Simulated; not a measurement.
# Be4, PBE: a self-consistent calculation at fixed positions

Program: an electronic-structure code (development build), plane waves with its own PAW datasets. The cell is a known structure type with other elements put in, then strained and with its atoms displaced. It was generated, and needn't be a real material.

## Input

Lengths are in Å, energies in eV and positions fractional. Keys for the starting density, mixing and convergence are left out.

```yaml
crystal:
  lattice:
    - [1.140455, 1.983158, -0.031572]
    - [-1.134072, 1.979473, 0.005669]
    - [-0.120602, -0.04843, 7.289744]
  atoms:
    - { symbol: Be, position: [0.001303, 0.006981, 0.989396] }
    - { symbol: Be, position: [0.944738, 0.098635, 0.489107] }
    - { symbol: Be, position: [0.379711, 0.32192, 0.741577] }
    - { symbol: Be, position: [0.653905, 0.594138, 0.224294] }
kpoints:
  mp_grid: { grid: [9, 9, 3], shift: [0.5, 0.0, 0.5] }
magnetization:
  spin_polarized: false
scf:
  occupations: { method: fermi_dirac }
  lower_state_search: "off"
hamiltonian:
  pseudopotentials: { kind: paw }
  xc: pbe
basis:
  ecutwfc: 420
```

## Result

- Free energy: -370.6645 eV per cell, -92.6661 eV per atom (its zero depends on the PAW datasets)
- Energy extrapolated to zero smearing: -370.6581 eV per cell
- Valence electrons: 8
- k-points at the start of the run: 122
- Spin: not polarised

Electrons near each atom are the smooth valence density's integral over a sphere (radii in Å: Be 1.31). The spheres may overlap, only waves up to 11 Å⁻¹ are summed, and the values aren't ionic charges.

| Atom | Electrons |
|---|---|
| Be 1 | 2.40 |
| Be 2 | 2.24 |
| Be 3 | 2.30 |
| Be 4 | 2.32 |

Long-wave Fourier components of the smooth valence density, as its integral over the cell times exp(-iG·r), in electrons:

| h k l | d, Å | Re | Im |
|---|---|---|---|
| 0 0 1 | 7.286 | 0.19 | 0.02 |
| 0 0 2 | 3.643 | 0.03 | -0.17 |
| 0 0 3 | 2.429 | -0.11 | -0.04 |
| 1 1 0 | 1.981 | 0.15 | -0.02 |
| 1 0 0 | 1.974 | 0.07 | 0.02 |
| 0 1 0 | 1.970 | 0.07 | -0.05 |
| 1 0 -1 | 1.923 | -0.02 | 0.01 |
| 1 1 -1 | 1.918 | 0.07 | 0.00 |
| 0 1 1 | 1.912 | 0.05 | 0.03 |
| 1 1 1 | 1.905 | -0.01 | -0.02 |
| 1 0 1 | 1.889 | 0.03 | 0.00 |
| 0 0 4 | 1.822 | -0.10 | -0.04 |
| 1 0 -2 | 1.762 | -0.14 | 0.02 |
| 1 1 -2 | 1.750 | -0.12 | 0.04 |

This state isn't known to be the ground state.
